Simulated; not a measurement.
# Mo4Se4Te4Zn, PBE: a self-consistent calculation at fixed positions

Program: an electronic-structure code (development build), plane waves with its own PAW datasets. The cell is a known structure type with other elements put in, at an estimated volume. It was generated, and needn't be a real material.

## Input

Lengths are in Å, energies in eV and positions fractional. Keys for the starting density, mixing and convergence are left out.

```yaml
crystal:
  lattice:
    - [0.0, 5.320193, 5.320193]
    - [5.320193, 0.0, 5.320193]
    - [5.320193, 5.320193, 0.0]
  atoms:
    - { symbol: Mo, position: [0.4025, 0.4025, 0.4025] }
    - { symbol: Mo, position: [0.7925, 0.4025, 0.4025] }
    - { symbol: Mo, position: [0.4025, 0.4025, 0.7925] }
    - { symbol: Mo, position: [0.4025, 0.7925, 0.4025] }
    - { symbol: Se, position: [0.6338, 0.6338, 0.6338] }
    - { symbol: Se, position: [0.0986, 0.6338, 0.6338] }
    - { symbol: Se, position: [0.6338, 0.6338, 0.0986] }
    - { symbol: Se, position: [0.6338, 0.0986, 0.6338] }
    - { symbol: Te, position: [0.1372, 0.1372, 0.1372] }
    - { symbol: Te, position: [0.5884, 0.1372, 0.1372] }
    - { symbol: Te, position: [0.1372, 0.1372, 0.5884] }
    - { symbol: Te, position: [0.1372, 0.5884, 0.1372] }
    - { symbol: Zn, position: [0.0, 0.0, 0.0] }
kpoints:
  mp_grid: { grid: [3, 3, 3], shift: [0.0, 0.0, 0.0] }
magnetization:
  spin_polarized: false
scf:
  occupations: { method: cold, width: 0.1343 }
  lower_state_search: "off"
hamiltonian:
  pseudopotentials: { kind: paw }
  xc: pbe
basis:
  ecutwfc: 420
```

## Result

- Free energy: -72944.8225 eV per cell, -5611.1402 eV per atom (its zero depends on the PAW datasets)
- Energy extrapolated to zero smearing: -72944.8177 eV per cell
- Valence electrons: 196
- k-points at the start of the run: 4
- Spin: not polarised

Electrons near each atom are the smooth valence density's integral over a sphere (radii in Å: Mo 1.40, Se 1.40, Te 1.40, Zn 1.40). The spheres may overlap, only waves up to 11 Å⁻¹ are summed, and the values aren't ionic charges.

| Atom | Electrons |
|---|---|
| Mo 1 | 12.70 |
| Mo 2 | 12.70 |
| Mo 3 | 12.70 |
| Mo 4 | 12.70 |
| Se 5 | 15.15 |
| Se 6 | 15.15 |
| Se 7 | 15.15 |
| Se 8 | 15.15 |
| Te 9 | 14.19 |
| Te 10 | 14.19 |
| Te 11 | 14.19 |
| Te 12 | 14.19 |
| Zn 13 | 11.58 |

Long-wave Fourier components of the smooth valence density, as its integral over the cell times exp(-iG·r), in electrons:

| h k l | d, Å | Re | Im |
|---|---|---|---|
| 0 1 0 | 6.143 | -17.2 | -9.38 |
| 1 0 0 | 6.143 | -17.2 | -9.38 |
| 1 1 1 | 6.143 | -17.2 | 9.38 |
| 0 0 1 | 6.143 | -17.2 | -9.38 |
| 0 1 1 | 5.320 | 11.7 | 0.00 |
| 1 0 1 | 5.320 | 11.7 | 0.00 |
| 1 1 0 | 5.320 | 11.7 | 0.00 |
| 1 -1 0 | 3.762 | 15.3 | 0.00 |
| 1 2 1 | 3.762 | 15.3 | 0.00 |
| 2 1 1 | 3.762 | 15.3 | 0.00 |
| 0 1 -1 | 3.762 | 15.3 | 0.00 |
| 1 0 -1 | 3.762 | 15.3 | 0.00 |
| 1 1 2 | 3.762 | 15.3 | 0.00 |
| 0 2 1 | 3.208 | 16.6 | -7.98 |

This state isn't known to be the ground state.
